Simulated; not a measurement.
# YB2Ru3, a composed functional +U: a self-consistent calculation at fixed positions

Program: an electronic-structure code (development build), plane waves with its own PAW datasets. The cell is disordered. It was generated, and needn't be a real material.

## Input

Lengths are in Å, energies in eV and positions fractional. Keys for the starting density, mixing and convergence are left out.

```yaml
crystal:
  lattice:
    - [3.951701, 0.289291, 0.114893]
    - [-0.569523, 4.629151, -0.168209]
    - [-0.144658, 1.46117, 4.40928]
  atoms:
    - { symbol: "Y", position: [0.773439, 0.075495, 0.017139] }
    - { symbol: B, position: [0.101655, 0.864937, 0.43737] }
    - { symbol: B, position: [0.274205, 0.731376, 0.147828] }
    - { symbol: Ru, position: [0.478985, 0.671558, 0.742028] }
    - { symbol: Ru, position: [0.295657, 0.212421, 0.598299] }
    - { symbol: Ru, position: [0.816192, 0.497876, 0.36464] }
kpoints:
  mp_grid: { grid: [5, 4, 4], shift: [0.0, 0.5, 0.5] }
magnetization:
  spin_polarized: false
scf:
  occupations: { method: fermi_dirac }
  lower_state_search: "off"
hamiltonian:
  pseudopotentials: { kind: paw }
  xc: { exchange: pbe, correlation: vwn5 }
  hubbard:
    projectors: all-electron-ortho-atomic
    sites: [{ species: Ru, l: d, u_eff: 2.03 }]
basis:
  ecutwfc: 420
```

## Result

- Free energy: -21988.5054 eV per cell, -3664.7509 eV per atom (its zero depends on the PAW datasets)
- Energy extrapolated to zero smearing: -21988.4269 eV per cell
- Valence electrons: 65
- k-points at the start of the run: 40
- Spin: not polarised

Electrons near each atom are the smooth valence density's integral over a sphere (radii in Å: Y 1.40, B 1.15, Ru 1.40). The spheres may overlap, only waves up to 11 Å⁻¹ are summed, and the values aren't ionic charges.

| Atom | Electrons |
|---|---|
| Y 1 | 9.29 |
| B 2 | 3.19 |
| B 3 | 3.04 |
| Ru 4 | 15.51 |
| Ru 5 | 15.66 |
| Ru 6 | 15.68 |

Eigenvalues of the Hubbard occupation matrices (for one spin):

- Ru 4 4d: 0.65 0.68 0.73 0.79 0.83
- Ru 5 4d: 0.64 0.72 0.73 0.78 0.81
- Ru 6 4d: 0.63 0.73 0.74 0.76 0.82

Long-wave Fourier components of the smooth valence density, as the integral over the cell of the density times exp(-iG·r), in electrons:

| h k l | d, Å | Re | Im |
|---|---|---|---|
| 0 1 0 | 4.471 | -7.69 | -1.03 |
| 0 0 1 | 4.457 | -12.4 | 7.10 |
| 1 0 0 | 3.957 | -8.02 | 1.65 |
| 0 1 1 | 3.727 | 8.15 | 9.35 |
| 1 -1 0 | 3.052 | 4.95 | -0.65 |
| 1 0 1 | 3.012 | 12.2 | -7.66 |
| 1 0 -1 | 2.909 | -12.5 | 20.8 |
| 1 1 0 | 2.881 | -2.14 | -11.4 |
| 0 1 -1 | 2.787 | 9.65 | 1.53 |
| 1 -1 -1 | 2.739 | 5.31 | 3.04 |
| 1 1 1 | 2.687 | 12.6 | 9.76 |
| 1 -1 1 | 2.343 | -14.7 | 20.9 |
| 0 2 1 | 2.272 | 10.2 | -13.4 |
| 0 1 2 | 2.267 | 2.54 | -18.2 |

This state isn't known to be the ground state.
